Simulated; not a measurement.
# C2H4, revPBE: a self-consistent calculation at fixed positions

Program: an electronic-structure code (development build), plane waves with its own PAW datasets. The system is an isolated atom, molecule or cluster in a periodic box.

## Input

Lengths are in Å, energies in eV and positions fractional. Keys for the starting density, mixing and convergence are left out.

```yaml
crystal:
  lattice:
    - [11.308831, 0.0, 0.0]
    - [0.0, 11.447677, 0.0]
    - [0.0, 0.0, 11.568791]
  atoms:
    - { symbol: C, position: [0.483758135, 0.483200989, 0.549517831] }
    - { symbol: C, position: [0.518878703, 0.52103996, 0.44819447] }
    - { symbol: H, position: [0.411227522, 0.532165989, 0.59801309] }
    - { symbol: H, position: [0.520194354, 0.406239844, 0.589090971] }
    - { symbol: H, position: [0.588772478, 0.473523975, 0.40198691] }
    - { symbol: H, position: [0.477350714, 0.593760156, 0.408167506] }
kpoints:
  mp_grid: { grid: [1, 1, 1], shift: [0.0, 0.0, 0.0] }
magnetization:
  spin_polarized: false
scf:
  occupations: { method: methfessel_paxton, width: 0.0694 }
  lower_state_search: "off"
hamiltonian:
  pseudopotentials: { kind: paw }
  xc: revpbe
basis:
  ecutwfc: 420
```

## Result

- Free energy: -567.7989 eV per cell, -94.6332 eV per atom (its zero depends on the PAW datasets)
- Energy extrapolated to zero smearing: -567.7989 eV per cell
- Valence electrons: 12
- k-points at the start of the run: 1
- Spin: not polarised

Electrons near each atom are the smooth valence density's integral over a sphere (radii in Å: C 1.06, H 0.66). The spheres may overlap, only waves up to 11 Å⁻¹ are summed, and the values aren't ionic charges.

| Atom | Electrons |
|---|---|
| C 1 | 4.57 |
| C 2 | 4.63 |
| H 3 | 0.82 |
| H 4 | 0.89 |
| H 5 | 0.86 |
| H 6 | 0.91 |

Long-wave Fourier components of the smooth valence density, as its integral over the cell times exp(-iG·r), in electrons:

| h k l | d, Å | Re | Im |
|---|---|---|---|
| 0 0 1 | 11.569 | -10.6 | -0.06 |
| 0 1 0 | 11.448 | -11.2 | 0.14 |
| 1 0 0 | 11.309 | -11.2 | 0.05 |
| 0 1 1 | 8.137 | 10.5 | -0.06 |
| 0 1 -1 | 8.137 | 9.25 | -0.18 |
| 1 0 1 | 8.087 | 10.5 | 0.01 |
| 1 0 -1 | 8.087 | 9.23 | -0.11 |
| 1 1 0 | 8.045 | 10.6 | -0.18 |
| 1 -1 0 | 8.045 | 10.3 | 0.08 |
| 1 1 1 | 6.605 | -10.6 | 0.11 |
| 1 1 -1 | 6.605 | -8.10 | 0.20 |
| 1 -1 1 | 6.605 | -9.16 | -0.13 |
| 1 -1 -1 | 6.605 | -9.07 | 0.01 |
| 0 0 2 | 5.784 | 6.95 | 0.09 |

This state isn't known to be the ground state.
